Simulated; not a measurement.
# Li3BrO, PBE: a self-consistent calculation at fixed positions

Program: an electronic-structure code (development build), plane waves with its own PAW datasets. The cell matches entry 7223666 of the Crystallography Open Database, at 1.030 times its volume per atom.

## Input

Lengths are in Å, energies in eV and positions fractional. Keys for the starting density, mixing and convergence are left out.

```yaml
crystal:
  lattice:
    - [4.0966, 0.0, 0.0]
    - [0.0, 4.0966, 0.0]
    - [0.0, 0.0, 4.0966]
  atoms:
    - { symbol: Li, position: [0.5, 0.0, 0.0], spin: 0.2 }
    - { symbol: Li, position: [0.0, 0.5, 0.0], spin: 0.2 }
    - { symbol: Li, position: [0.0, 0.0, 0.5], spin: 0.2 }
    - { symbol: Br, position: [0.5, 0.5, 0.5], spin: 0.2 }
    - { symbol: O, position: [0.0, 0.0, 0.0], spin: 0.2 }
kpoints:
  mp_grid: { grid: [5, 5, 5], shift: [0.5, 0.5, 0.5] }
magnetization:
  spin_polarized: true
scf:
  occupations: { method: fermi_dirac, width: 0.0703 }
hamiltonian:
  pseudopotentials: { kind: paw }
  xc: pbe
basis:
  ecutwfc: 420
total_charge: -1.0
```

## Result

- Free energy: -3962.9890 eV per cell, -792.5978 eV per atom (its zero depends on the PAW datasets)
- Energy extrapolated to zero smearing: -3962.9678 eV per cell
- Valence electrons: 23
- k-points at the start of the run: 10
- Spin: collinear, with every site's spin moment under 0.01 μB

Electrons near each atom are the smooth valence density's integral over a sphere (radii in Å: Li 1.40, Br 1.40, O 0.95). The spheres may overlap, only waves up to 11 Å⁻¹ are summed, and the values aren't ionic charges.

| Atom | Electrons |
|---|---|
| Li 1 | 3.11 |
| Li 2 | 3.11 |
| Li 3 | 3.11 |
| Br 4 | 6.22 |
| O 5 | 5.66 |

Long-wave Fourier components of the smooth valence density, as its integral over the cell times exp(-iG·r), in electrons:

| h k l | d, Å | Re | Im |
|---|---|---|---|
| 0 0 1 | 4.097 | 3.15 | 0.00 |
| 0 1 0 | 4.097 | 3.15 | 0.00 |
| 1 0 0 | 4.097 | 3.15 | 0.00 |
| 0 1 1 | 2.897 | 5.33 | 0.00 |
| 0 1 -1 | 2.897 | 5.33 | 0.00 |
| 1 0 1 | 2.897 | 5.33 | 0.00 |
| 1 0 -1 | 2.897 | 5.33 | 0.00 |
| 1 1 0 | 2.897 | 5.33 | 0.00 |
| 1 -1 0 | 2.897 | 5.33 | 0.00 |
| 1 1 1 | 2.365 | -2.73 | 0.00 |
| 1 1 -1 | 2.365 | -2.73 | 0.00 |
| 1 -1 1 | 2.365 | -2.73 | 0.00 |
| 1 -1 -1 | 2.365 | -2.73 | 0.00 |
| 0 0 2 | 2.048 | 8.54 | 0.00 |

This state isn't known to be the ground state.
